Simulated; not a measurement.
# Sn2Se4, PBE: a self-consistent calculation at fixed positions

Program: an electronic-structure code (development build), plane waves with its own PAW datasets. The cell is disordered. It was generated, and needn't be a real material.

## Input

Lengths are in Å, energies in eV and positions fractional. Keys for the starting density, mixing and convergence are left out.

```yaml
crystal:
  lattice:
    - [5.431946, -0.073964, 0.593711]
    - [0.379414, 5.327028, -0.355574]
    - [-0.149085, -0.097542, 5.878973]
  atoms:
    - { symbol: Sn, position: [0.050897, 0.077026, 0.416549] }
    - { symbol: Sn, position: [0.581162, 0.779911, 0.26295] }
    - { symbol: Se, position: [0.523689, 0.317567, 0.54815] }
    - { symbol: Se, position: [0.286886, 0.922007, 0.855773] }
    - { symbol: Se, position: [0.822022, 0.244069, 0.980588] }
    - { symbol: Se, position: [0.807312, 0.722725, 0.752999] }
kpoints:
  mp_grid: { grid: [4, 4, 3], shift: [0.5, 0.5, 0.5] }
magnetization:
  spin_polarized: false
scf:
  occupations: { method: fermi_dirac }
  lower_state_search: "off"
hamiltonian:
  pseudopotentials: { kind: paw }
  xc: pbe
basis:
  ecutwfc: 420
```

## Result

- Free energy: -33923.4811 eV per cell, -5653.9135 eV per atom (its zero depends on the PAW datasets)
- Energy extrapolated to zero smearing: -33923.4182 eV per cell
- Valence electrons: 92
- k-points at the start of the run: 24
- Spin: not polarised

Electrons near each atom are the smooth valence density's integral over a sphere (radii in Å: Sn 1.40, Se 1.40). The spheres may overlap, only waves up to 11 Å⁻¹ are summed, and the values aren't ionic charges.

| Atom | Electrons |
|---|---|
| Sn 1 | 11.99 |
| Sn 2 | 12.00 |
| Se 3 | 14.77 |
| Se 4 | 14.70 |
| Se 5 | 14.72 |
| Se 6 | 14.70 |

Long-wave Fourier components of the smooth valence density, as its integral over the cell times exp(-iG·r), in electrons:

| h k l | d, Å | Re | Im |
|---|---|---|---|
| 0 0 1 | 5.838 | -1.48 | 13.9 |
| 1 0 0 | 5.437 | -5.19 | 16.1 |
| 0 1 0 | 5.324 | 16.8 | -0.58 |
| 1 0 1 | 4.166 | 7.69 | 7.55 |
| 0 1 -1 | 4.121 | 9.32 | 6.81 |
| 1 1 0 | 3.918 | 9.67 | -18.7 |
| 1 0 -1 | 3.814 | 8.92 | 1.35 |
| 0 1 1 | 3.770 | -0.24 | 4.30 |
| 1 -1 0 | 3.700 | 7.25 | -10.8 |
| 1 -1 1 | 3.313 | -1.10 | 5.17 |
| 1 1 -1 | 3.256 | 6.72 | -11.3 |
| 1 1 1 | 3.250 | -4.27 | -17.8 |
| 1 -1 -1 | 2.966 | -45.9 | 11.2 |
| 0 0 2 | 2.919 | 2.12 | 15.4 |

This state isn't known to be the ground state.
